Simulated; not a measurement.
# OCH4, PBE0: a self-consistent calculation at fixed positions

Program: an electronic-structure code (development build), plane waves with its own PAW datasets. The system is an isolated atom, molecule or cluster in a periodic box.

## Input

Lengths are in Å, energies in eV and positions fractional. Keys for the starting density, mixing and convergence are left out.

```yaml
crystal:
  lattice:
    - [9.595207, 0.0, 0.0]
    - [0.0, 9.011755, 0.0]
    - [0.0, 0.0, 9.13401]
  atoms:
    - { symbol: O, position: [0.417122841, 0.523773232, 0.455757068] }
    - { symbol: C, position: [0.550143382, 0.483848632, 0.481133117] }
    - { symbol: H, position: [0.383675014, 0.564702338, 0.545509313] }
    - { symbol: H, position: [0.616324986, 0.591484528, 0.465025806] }
    - { symbol: H, position: [0.59276314, 0.408515472, 0.403047655] }
    - { symbol: H, position: [0.565399575, 0.446097217, 0.596952345] }
kpoints:
  mp_grid: { grid: [1, 1, 1], shift: [0, 0, 0] }
magnetization:
  spin_polarized: false
scf:
  occupations: { method: gaussian, width: 0.0757 }
hamiltonian:
  pseudopotentials: { kind: paw }
  xc: pbe0
basis:
  ecutwfc: 420
```

## Result

- Free energy: -881.7557 eV per cell, -146.9593 eV per atom (its zero depends on the PAW datasets)
- Valence electrons: 14
- k-points at the start of the run: 1
- Spin: not polarised

Electrons near each atom are the smooth valence density's integral over a sphere (radii in Å: O 0.95, C 1.06, H 0.66). The spheres may overlap, only waves up to 11 Å⁻¹ are summed, and the values aren't ionic charges.

| Atom | Electrons |
|---|---|
| O 1 | 6.09 |
| C 2 | 4.90 |
| H 3 | 1.10 |
| H 4 | 0.81 |
| H 5 | 0.92 |
| H 6 | 0.86 |

Long-wave Fourier components of the smooth valence density, as its integral over the cell times exp(-iG·r), in electrons:

| h k l | d, Å | Re | Im |
|---|---|---|---|
| 1 0 0 | 9.595 | -11.7 | -0.86 |
| 0 0 1 | 9.134 | -12.7 | -2.16 |
| 0 1 0 | 9.012 | -12.8 | 0.51 |
| 1 0 1 | 6.616 | 10.3 | 2.66 |
| 1 0 -1 | 6.616 | 11.1 | -0.88 |
| 1 1 0 | 6.569 | 11.5 | 0.66 |
| 1 -1 0 | 6.569 | 10.0 | 1.30 |
| 0 1 1 | 6.415 | 11.8 | 1.40 |
| 0 1 -1 | 6.415 | 11.5 | -2.54 |
| 1 1 1 | 5.333 | -10.2 | -2.34 |
| 1 1 -1 | 5.333 | -10.8 | 1.12 |
| 1 -1 1 | 5.333 | -8.59 | -2.87 |
| 1 -1 -1 | 5.333 | -9.76 | 0.15 |
| 2 0 0 | 4.798 | 6.31 | 1.32 |

This state isn't known to be the ground state.
